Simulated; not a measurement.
# SnLiPd2, a composed functional: a self-consistent calculation at fixed positions

Program: an electronic-structure code (development build), plane waves with its own PAW datasets. The cell matches entry 1538716 of the Crystallography Open Database, at 1.035 times its volume per atom.

## Input

Lengths are in Å, energies in eV and positions fractional. Keys for the starting density, mixing and convergence are left out.

```yaml
crystal:
  lattice:
    - [0.0, 3.168064, 3.168064]
    - [3.168064, 0.0, 3.168064]
    - [3.168064, 3.168064, 0.0]
  atoms:
    - { symbol: Sn, position: [0.0, 0.0, 0.0] }
    - { symbol: Li, position: [0.5, 0.5, 0.5] }
    - { symbol: Pd, position: [0.25, 0.25, 0.25] }
    - { symbol: Pd, position: [0.75, 0.75, 0.75] }
kpoints:
  mp_grid: { grid: [3, 3, 3], shift: [0, 0, 0] }
magnetization:
  spin_polarized: false
scf:
  occupations: { method: fermi_dirac, width: 0.0384 }
hamiltonian:
  pseudopotentials: { kind: paw }
  xc: { exchange: pbe, correlation: pbe, exx: { coeff: 0.349 } }
basis:
  ecutwfc: 420
```

## Result

The hybrid ran on the mesh above. Its free energy and density were then corrected to a 5×5×5 mesh, by adding the change that a PBE run showed between the two meshes.

- Free energy: -20187.9169 eV per cell, -5046.9792 eV per atom (its zero depends on the PAW datasets)
- Valence electrons: 53
- k-points at the start of the run: 4
- Spin: not polarised

Electrons near each atom are the smooth valence density's integral over a sphere (radii in Å: Sn 1.40, Li 1.40, Pd 1.40). The spheres may overlap, only waves up to 11 Å⁻¹ are summed, and the values aren't ionic charges.

| Atom | Electrons |
|---|---|
| Sn 1 | 12.33 |
| Li 2 | 2.93 |
| Pd 3 | 17.37 |
| Pd 4 | 17.37 |

Long-wave Fourier components of the smooth valence density, as its integral over the cell times exp(-iG·r), in electrons:

| h k l | d, Å | Re | Im |
|---|---|---|---|
| 0 0 1 | 3.658 | 7.34 | 0.00 |
| 0 1 0 | 3.658 | 7.34 | 0.00 |
| 1 0 0 | 3.658 | 7.34 | 0.00 |
| 1 1 1 | 3.658 | 7.34 | 0.00 |
| 0 1 1 | 3.168 | -14.0 | 0.00 |
| 1 0 1 | 3.168 | -14.0 | 0.00 |
| 1 1 0 | 3.168 | -14.0 | 0.00 |
| 0 1 -1 | 2.240 | 25.0 | 0.00 |
| 1 0 -1 | 2.240 | 25.0 | 0.00 |
| 1 1 2 | 2.240 | 25.0 | 0.00 |
| 1 2 1 | 2.240 | 25.0 | 0.00 |
| 1 -1 0 | 2.240 | 25.0 | 0.00 |
| 2 1 1 | 2.240 | 25.0 | 0.00 |
| 0 1 2 | 1.910 | 3.45 | 0.00 |

A later search on this cell and these settings reached a state 17 meV per atom lower, so the state above isn't the ground state.
